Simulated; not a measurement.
# Cr8Se12S, r2SCAN +U: a self-consistent calculation at fixed positions

Program: an electronic-structure code (development build), plane waves with its own PAW datasets. The cell is a crystal's, with a point defect. It was generated, and needn't be a real material.

## Input

Lengths are in Å, energies in eV and positions fractional. Keys for the starting density, mixing and convergence are left out.

```yaml
crystal:
  lattice:
    - [6.477562, 3.532155, -5.840106]
    - [-3.211657, 5.263018, 0.007371]
    - [3.203788, 1.75764, 5.796851]
  atoms:
    - { symbol: Cr, position: [0.170603, 0.512004, 0.142829], spin: 3.0 }
    - { symbol: Cr, position: [0.662573, 0.029984, 0.670379], spin: 3.0 }
    - { symbol: Cr, position: [0.320986, 0.993736, 0.33653], spin: 3.0 }
    - { symbol: Cr, position: [0.812784, 0.481898, 0.854028], spin: 3.0 }
    - { symbol: Cr, position: [0.003752, 0.983497, 0.013374], spin: 3.0 }
    - { symbol: Cr, position: [0.501894, 0.515103, 0.523539], spin: 3.0 }
    - { symbol: Se, position: [0.417703, 0.335663, 0.156757] }
    - { symbol: Se, position: [0.941567, 0.807077, 0.657148] }
    - { symbol: Se, position: [0.237215, 0.843094, 0.992704] }
    - { symbol: Se, position: [0.748667, 0.317733, 0.489764] }
    - { symbol: Se, position: [0.094132, 0.327234, 0.84052] }
    - { symbol: Se, position: [0.57976, 0.800057, 0.3536] }
    - { symbol: Se, position: [0.076784, 0.18251, 0.319616] }
    - { symbol: Se, position: [0.56633, 0.652367, 0.845717] }
    - { symbol: Se, position: [0.248769, 0.686645, 0.499657] }
    - { symbol: Se, position: [0.753811, 0.159921, 0.015654] }
    - { symbol: Se, position: [0.426494, 0.172296, 0.674742] }
    - { symbol: Se, position: [0.921709, 0.66725, 0.169531] }
    - { symbol: Cr, position: [0.98819, 0.496769, 0.506581], spin: 3.0 }
    - { symbol: Cr, position: [0.509704, 0.997615, 0.015914], spin: 3.0 }
    - { symbol: S, position: [0.318614, 0.445266, 0.857711] }
kpoints:
  mp_grid: { grid: [2, 3, 3], shift: [0.0, 0.5, 0.5] }
magnetization:
  spin_polarized: true
scf:
  occupations: { method: fermi_dirac }
hamiltonian:
  pseudopotentials: { kind: paw }
  xc: r2scan
  hubbard:
    projectors: all-electron-ortho-atomic
    sites: [{ species: Cr, l: d, u_eff: 3.87 }]
basis:
  ecutwfc: 500
```

## Result

- Free energy: -93698.9533 eV per cell, -4461.8549 eV per atom (its zero depends on the PAW datasets)
- Energy extrapolated to zero smearing: -93698.8675 eV per cell
- Valence electrons: 310
- k-points at the start of the run: 10
- Spin: collinear

Electrons near each atom are the smooth valence density's integral over a sphere (radii in Å: Cr 1.40, Se 1.40, S 1.32). The spheres may overlap, only waves up to 11 Å⁻¹ are summed, and the values aren't ionic charges. The spin moments are the program's own, from other spheres that don't overlap.

| Atom | Electrons | Spin moment, μB |
|---|---|---|
| Cr 1 | 13.47 | 3.29 |
| Cr 2 | 13.29 | 3.42 |
| Cr 3 | 13.27 | 3.38 |
| Cr 4 | 13.20 | 3.47 |
| Cr 5 | 13.36 | 3.30 |
| Cr 6 | 13.47 | 3.25 |
| Se 7 | 15.24 | -0.09 |
| Se 8 | 15.19 | -0.26 |
| Se 9 | 15.26 | -0.20 |
| Se 10 | 15.19 | -0.28 |
| Se 11 | 15.35 | -0.10 |
| Se 12 | 15.20 | -0.24 |
| Se 13 | 15.21 | -0.27 |
| Se 14 | 15.27 | -0.23 |
| Se 15 | 15.19 | -0.24 |
| Se 16 | 15.26 | -0.25 |
| Se 17 | 15.28 | -0.11 |
| Se 18 | 15.19 | -0.33 |
| Cr 19 | 13.46 | 3.24 |
| Cr 20 | 13.28 | 3.61 |
| S 21 | 5.52 | 0.27 |

Long-wave Fourier components of the smooth valence density, as its integral over the cell times exp(-iG·r), in electrons:

| h k l | d, Å | Re | Im |
|---|---|---|---|
| 1 0 0 | 9.348 | -2.23 | -6.93 |
| 0 0 1 | 6.811 | 7.53 | 2.30 |
| 0 1 0 | 6.159 | -7.78 | -0.80 |
| 1 0 -1 | 5.811 | 38.6 | 2.55 |
| 1 -1 0 | 5.244 | -23.5 | -2.49 |
| 1 0 1 | 5.242 | -15.3 | -12.6 |
| 1 1 0 | 5.047 | -10.4 | 2.89 |
| 2 0 0 | 4.674 | 24.1 | -4.55 |
| 0 1 -1 | 4.633 | 14.7 | 1.09 |
| 0 1 1 | 4.506 | 21.1 | -11.1 |
| 1 -1 -1 | 4.231 | 4.37 | 2.49 |
| 1 1 -1 | 4.222 | 6.79 | 4.54 |
| 1 -1 1 | 4.083 | 8.27 | 2.44 |
| 2 0 -1 | 4.064 | -7.25 | -4.17 |

This state isn't known to be the ground state.
